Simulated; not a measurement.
# Ba2Ir2S4, a composed functional: a self-consistent calculation at fixed positions

Program: an electronic-structure code (development build), plane waves with its own PAW datasets. The cell is a known structure type with other elements put in, at an estimated volume. It was generated, and needn't be a real material.

## Input

Lengths are in Å, energies in eV and positions fractional. Keys for the starting density, mixing and convergence are left out.

```yaml
crystal:
  lattice:
    - [4.244424, 0.0, 0.0]
    - [0.0, 4.776197, 0.0]
    - [0.0, 0.0, 9.407049]
  atoms:
    - { symbol: Ba, position: [0.25, 0.75, 0.32245] }
    - { symbol: Ba, position: [0.75, 0.25, 0.67755] }
    - { symbol: Ir, position: [0.75, 0.25, 0.0906] }
    - { symbol: Ir, position: [0.25, 0.75, 0.9094] }
    - { symbol: S, position: [0.75, 0.75, 0.0557] }
    - { symbol: S, position: [0.25, 0.25, 0.9443] }
    - { symbol: S, position: [0.75, 0.25, 0.3473] }
    - { symbol: S, position: [0.25, 0.75, 0.6527] }
kpoints:
  mp_grid: { grid: [3, 3, 1], shift: [0, 0, 0] }
magnetization:
  spin_polarized: false
scf:
  occupations: { method: fermi_dirac }
hamiltonian:
  pseudopotentials: { kind: paw }
  xc:
    exchange: pbe
    correlation: pbe
    exx: { coeff: 0.353, omega: 0.325 }
basis:
  ecutwfc: 420
```

## Result

The hybrid ran on the mesh above. Its free energy and density were then corrected to a 4×4×2 mesh, by adding the change that a PBE run showed between the two meshes.

- Free energy: -39406.7963 eV per cell, -4925.8495 eV per atom (its zero depends on the PAW datasets)
- Valence electrons: 78
- k-points at the start of the run: 4
- Spin: not polarised

Electrons near each atom are the smooth valence density's integral over a sphere (radii in Å: Ba 1.40, Ir 1.40, S 1.32). The spheres may overlap, only waves up to 11 Å⁻¹ are summed, and the values aren't ionic charges.

| Atom | Electrons |
|---|---|
| Ba 1 | 7.35 |
| Ba 2 | 7.35 |
| Ir 3 | 15.93 |
| Ir 4 | 15.93 |
| S 5 | 5.47 |
| S 6 | 5.47 |
| S 7 | 5.40 |
| S 8 | 5.40 |

Long-wave Fourier components of the smooth valence density, as its integral over the cell times exp(-iG·r), in electrons:

| h k l | d, Å | Re | Im |
|---|---|---|---|
| 0 0 1 | 9.407 | 23.2 | 0.00 |
| 0 0 2 | 4.704 | 7.32 | 0.00 |
| 0 1 1 | 4.259 | -7.99 | 0.00 |
| 0 1 -1 | 4.259 | 7.99 | 0.00 |
| 1 0 1 | 3.869 | 12.7 | 0.00 |
| 1 0 -1 | 3.869 | -12.7 | 0.00 |
| 0 1 2 | 3.351 | -16.4 | 0.00 |
| 0 1 -2 | 3.351 | 16.4 | 0.00 |
| 1 1 0 | 3.173 | 28.6 | 0.00 |
| 1 -1 0 | 3.173 | -28.6 | 0.00 |
| 1 0 2 | 3.151 | 22.7 | 0.00 |
| 1 0 -2 | 3.151 | -22.7 | 0.00 |
| 0 0 3 | 3.136 | 12.7 | 0.00 |
| 1 1 1 | 3.006 | 5.85 | 0.00 |

This state isn't known to be the ground state.
